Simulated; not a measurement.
# Ba3In2Cl2O5, PBE: a self-consistent calculation at fixed positions

Program: an electronic-structure code (development build), plane waves with its own PAW datasets. The cell is strained, with displaced atoms. It was generated, and needn't be a real material.

## Input

Lengths are in Å, energies in eV and positions fractional. Keys for the starting density, mixing and convergence are left out.

```yaml
crystal:
  lattice:
    - [0.036687, 4.20622, 0.026117]
    - [4.225976, 0.036687, 0.031832]
    - [2.037663, 2.044604, -12.307972]
  atoms:
    - { symbol: Ba, position: [0.496404, 0.518227, 0.996755] }
    - { symbol: Ba, position: [0.352984, 0.345248, 0.316162] }
    - { symbol: Ba, position: [0.657309, 0.626894, 0.683342] }
    - { symbol: In, position: [0.07304, 0.119996, 0.830483] }
    - { symbol: In, position: [0.932367, 0.936727, 0.176691] }
    - { symbol: Cl, position: [0.207395, 0.218113, 0.58401] }
    - { symbol: Cl, position: [0.807165, 0.801539, 0.410518] }
    - { symbol: O, position: [0.575032, 0.132079, 0.807902] }
    - { symbol: O, position: [0.110926, 0.599132, 0.815277] }
    - { symbol: O, position: [0.380233, 0.901321, 0.182548] }
    - { symbol: O, position: [0.886654, 0.409962, 0.186567] }
    - { symbol: O, position: [0.988748, 0.011005, 0.012739] }
kpoints:
  mp_grid: { grid: [4, 4, 2], shift: [0.0, 0.0, 0.5] }
magnetization:
  spin_polarized: false
scf:
  occupations: { method: fermi_dirac }
  lower_state_search: "off"
hamiltonian:
  pseudopotentials: { kind: paw }
  xc: pbe
basis:
  ecutwfc: 420
```

## Result

- Free energy: -34053.0899 eV per cell, -2837.7575 eV per atom (its zero depends on the PAW datasets)
- Energy extrapolated to zero smearing: -34053.0897 eV per cell
- Valence electrons: 100
- k-points at the start of the run: 16
- Spin: not polarised

Electrons near each atom are the smooth valence density's integral over a sphere (radii in Å: Ba 1.40, In 1.40, Cl 1.28, O 0.95). The spheres may overlap, only waves up to 11 Å⁻¹ are summed, and the values aren't ionic charges.

| Atom | Electrons |
|---|---|
| Ba 1 | 7.33 |
| Ba 2 | 7.44 |
| Ba 3 | 7.47 |
| In 4 | 11.71 |
| In 5 | 12.03 |
| Cl 6 | 6.25 |
| Cl 7 | 6.25 |
| O 8 | 5.70 |
| O 9 | 5.69 |
| O 10 | 5.73 |
| O 11 | 5.69 |
| O 12 | 5.65 |

Long-wave Fourier components of the smooth valence density, as its integral over the cell times exp(-iG·r), in electrons:

| h k l | d, Å | Re | Im |
|---|---|---|---|
| 0 0 1 | 12.335 | 17.0 | -0.69 |
| 0 0 2 | 6.168 | -19.9 | -0.34 |
| 0 1 0 | 4.175 | 10.1 | -3.87 |
| 0 1 1 | 4.154 | 14.3 | -4.51 |
| 1 0 0 | 4.154 | 13.0 | -1.11 |
| 1 0 1 | 4.137 | 12.1 | -2.28 |
| 0 0 3 | 4.112 | -16.7 | -0.28 |
| 0 1 -1 | 3.781 | 0.17 | 2.74 |
| 1 0 -1 | 3.763 | 2.81 | 1.10 |
| 0 1 2 | 3.736 | 3.77 | 0.30 |
| 1 0 2 | 3.726 | 1.85 | -0.44 |
| 0 1 -2 | 3.233 | -7.27 | 3.56 |
| 1 0 -2 | 3.220 | -7.11 | 0.77 |
| 0 1 3 | 3.186 | -7.92 | 1.58 |

This state isn't known to be the ground state.
